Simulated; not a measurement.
# CmO2, PBE: a self-consistent calculation at fixed positions

Program: an electronic-structure code (development build), plane waves with its own PAW datasets. The cell matches entry 9009009 of the Crystallography Open Database, at 0.989 times its volume per atom.

## Input

Lengths are in Å, energies in eV and positions fractional. Keys for the starting density, mixing and convergence are left out.

```yaml
crystal:
  lattice:
    - [0.0, 2.675724, 2.675724]
    - [2.675724, 0.0, 2.675724]
    - [2.675724, 2.675724, 0.0]
  atoms:
    - { symbol: Cm, position: [0.0, 0.0, 0.0] }
    - { symbol: O, position: [0.25, 0.25, 0.25] }
    - { symbol: O, position: [0.75, 0.75, 0.75] }
kpoints:
  mp_grid: { grid: [6, 6, 6], shift: [0.0, 0.0, 0.0] }
magnetization:
  spin_polarized: false
scf:
  occupations: { method: fermi_dirac }
  lower_state_search: "off"
hamiltonian:
  pseudopotentials: { kind: paw }
  xc: pbe
basis:
  ecutwfc: 420
```

## Result

- Free energy: -17329.2018 eV per cell, -5776.4006 eV per atom (its zero depends on the PAW datasets)
- Energy extrapolated to zero smearing: -17329.0025 eV per cell
- Valence electrons: 30
- k-points at the start of the run: 16
- Spin: not polarised

Electrons near each atom are the smooth valence density's integral over a sphere (radii in Å: Cm 1.40, O 0.95). The spheres may overlap, only waves up to 11 Å⁻¹ are summed, and the values aren't ionic charges.

| Atom | Electrons |
|---|---|
| Cm 1 | 15.60 |
| O 2 | 5.66 |
| O 3 | 5.66 |

Long-wave Fourier components of the smooth valence density, as its integral over the cell times exp(-iG·r), in electrons:

| h k l | d, Å | Re | Im |
|---|---|---|---|
| 0 0 1 | 3.090 | 9.88 | 0.00 |
| 0 1 0 | 3.090 | 9.88 | 0.00 |
| 1 0 0 | 3.090 | 9.88 | 0.00 |
| 1 1 1 | 3.090 | 9.88 | 0.00 |
| 0 1 1 | 2.676 | 0.12 | 0.00 |
| 1 0 1 | 2.676 | 0.12 | 0.00 |
| 1 1 0 | 2.676 | 0.12 | 0.00 |
| 0 1 -1 | 1.892 | 10.4 | 0.00 |
| 1 0 -1 | 1.892 | 10.4 | 0.00 |
| 1 1 2 | 1.892 | 10.4 | 0.00 |
| 1 2 1 | 1.892 | 10.4 | 0.00 |
| 1 -1 0 | 1.892 | 10.4 | 0.00 |
| 2 1 1 | 1.892 | 10.4 | 0.00 |
| 0 1 2 | 1.613 | 3.29 | 0.00 |

This state isn't known to be the ground state.
